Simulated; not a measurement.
# Zn2Pt6, a composed functional: a self-consistent calculation at fixed positions

Program: an electronic-structure code (development build), plane waves with its own PAW datasets. The cell is a known structure type with other elements put in, at an estimated volume. It was generated, and needn't be a real material.

## Input

Lengths are in Å, energies in eV and positions fractional. Keys for the starting density, mixing and convergence are left out.

```yaml
crystal:
  lattice:
    - [4.663305, 0.0, 0.0]
    - [0.0, 4.663305, 0.0]
    - [0.0, 0.0, 4.663305]
  atoms:
    - { symbol: Zn, position: [0.0, 0.0, 0.0] }
    - { symbol: Zn, position: [0.5, 0.5, 0.5] }
    - { symbol: Pt, position: [0.25, 0.0, 0.5] }
    - { symbol: Pt, position: [0.5, 0.75, 0.0] }
    - { symbol: Pt, position: [0.75, 0.0, 0.5] }
    - { symbol: Pt, position: [0.5, 0.25, 0.0] }
    - { symbol: Pt, position: [0.0, 0.5, 0.75] }
    - { symbol: Pt, position: [0.0, 0.5, 0.25] }
kpoints:
  mp_grid: { grid: [2, 2, 2], shift: [0, 0, 0] }
magnetization:
  spin_polarized: false
scf:
  occupations: { method: fermi_dirac }
hamiltonian:
  pseudopotentials: { kind: paw }
  xc:
    exchange: hjs_pbesol
    correlation: pbesol
    exx: { coeff: 0.332, omega: 0.155 }
basis:
  ecutwfc: 420
```

## Result

The hybrid ran on the mesh above. Its free energy and density were then corrected to a 4×4×4 mesh, by adding the change that a PBEsol run showed between the two meshes.

- Free energy: -81194.2943 eV per cell, -10149.2868 eV per atom (its zero depends on the PAW datasets)
- Valence electrons: 132
- k-points at the start of the run: 4
- Spin: not polarised

Electrons near each atom are the smooth valence density's integral over a sphere (radii in Å: Zn 1.40, Pt 1.40). The spheres may overlap, only waves up to 11 Å⁻¹ are summed, and the values aren't ionic charges.

| Atom | Electrons |
|---|---|
| Zn 1 | 12.04 |
| Zn 2 | 12.04 |
| Pt 3 | 17.67 |
| Pt 4 | 17.67 |
| Pt 5 | 17.67 |
| Pt 6 | 17.67 |
| Pt 7 | 17.67 |
| Pt 8 | 17.67 |

Long-wave Fourier components of the smooth valence density, as its integral over the cell times exp(-iG·r), in electrons:

| h k l | d, Å | Re | Im |
|---|---|---|---|
| 0 1 1 | 3.297 | -5.86 | 0.00 |
| 0 1 -1 | 3.297 | -5.86 | 0.00 |
| 1 0 1 | 3.297 | -5.86 | 0.00 |
| 1 0 -1 | 3.297 | -5.86 | 0.00 |
| 1 1 0 | 3.297 | -5.86 | 0.00 |
| 1 -1 0 | 3.297 | -5.86 | 0.00 |
| 0 0 2 | 2.332 | 30.8 | 0.00 |
| 0 2 0 | 2.332 | 30.8 | 0.00 |
| 2 0 0 | 2.332 | 30.8 | 0.00 |
| 0 1 2 | 2.086 | 27.5 | 0.00 |
| 0 1 -2 | 2.086 | 27.5 | 0.00 |
| 0 2 1 | 2.086 | -27.5 | 0.00 |
| 0 2 -1 | 2.086 | -27.5 | 0.00 |
| 1 0 2 | 2.086 | -27.5 | 0.00 |

This state isn't known to be the ground state.
